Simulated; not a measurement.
# PrSi2Ir2, a composed functional: a self-consistent calculation at fixed positions

Program: an electronic-structure code (development build), plane waves with its own PAW datasets. The cell is a known structure type with other elements put in, then strained and with its atoms displaced. It was generated, and needn't be a real material.

## Input

Lengths are in Å, energies in eV and positions fractional. Keys for the starting density, mixing and convergence are left out.

```yaml
crystal:
  lattice:
    - [-0.037937, 4.234159, 0.043977]
    - [4.107603, -0.037937, 0.092427]
    - [1.925049, 2.045875, -4.853607]
  atoms:
    - { symbol: Pr, position: [0.005988, 0.012901, 0.997498] }
    - { symbol: Si, position: [0.354376, 0.353576, 0.275738] }
    - { symbol: Si, position: [0.607383, 0.626707, 0.74572] }
    - { symbol: Ir, position: [0.765442, 0.255627, 0.497771] }
    - { symbol: Ir, position: [0.245115, 0.750045, 0.512884] }
kpoints:
  mp_grid: { grid: [5, 5, 4], shift: [0.0, 0.5, 0.0] }
magnetization:
  spin_polarized: false
scf:
  occupations: { method: fermi_dirac }
  lower_state_search: standard
hamiltonian:
  pseudopotentials: { kind: paw }
  xc: { exchange: r2scan, correlation: pbe }
basis:
  ecutwfc: 500
```

## Result

- Free energy: -32123.1716 eV per cell, -6424.6343 eV per atom (its zero depends on the PAW datasets)
- Energy extrapolated to zero smearing: -32123.0344 eV per cell
- Valence electrons: 55
- k-points at the start of the run: 51
- Spin: not polarised

Electrons near each atom are the smooth valence density's integral over a sphere (radii in Å: Pr 1.40, Si 1.40, Ir 1.40). The spheres may overlap, only waves up to 11 Å⁻¹ are summed, and the values aren't ionic charges.

| Atom | Electrons |
|---|---|
| Pr 1 | 10.42 |
| Si 2 | 4.10 |
| Si 3 | 4.03 |
| Ir 4 | 16.32 |
| Ir 5 | 16.33 |

Long-wave Fourier components of the smooth valence density, as its integral over the cell times exp(-iG·r), in electrons:

| h k l | d, Å | Re | Im |
|---|---|---|---|
| 0 0 1 | 4.917 | -18.8 | 1.10 |
| 1 0 0 | 3.919 | 6.55 | -0.68 |
| 1 0 1 | 3.858 | 4.71 | -0.28 |
| 0 1 0 | 3.850 | 4.61 | -0.77 |
| 0 1 1 | 3.728 | 4.08 | -0.44 |
| 1 -1 0 | 2.975 | -12.3 | 0.69 |
| 1 1 1 | 2.919 | -12.2 | 1.38 |
| 0 1 -1 | 2.620 | 6.66 | -0.27 |
| 1 0 -1 | 2.619 | 3.59 | -0.04 |
| 1 -1 1 | 2.565 | 20.8 | -0.58 |
| 1 0 2 | 2.565 | 4.77 | 0.02 |
| 1 1 0 | 2.563 | 20.8 | -1.41 |
| 1 -1 -1 | 2.526 | 20.4 | 0.39 |
| 0 1 2 | 2.507 | 6.20 | -0.37 |

This state isn't known to be the ground state.
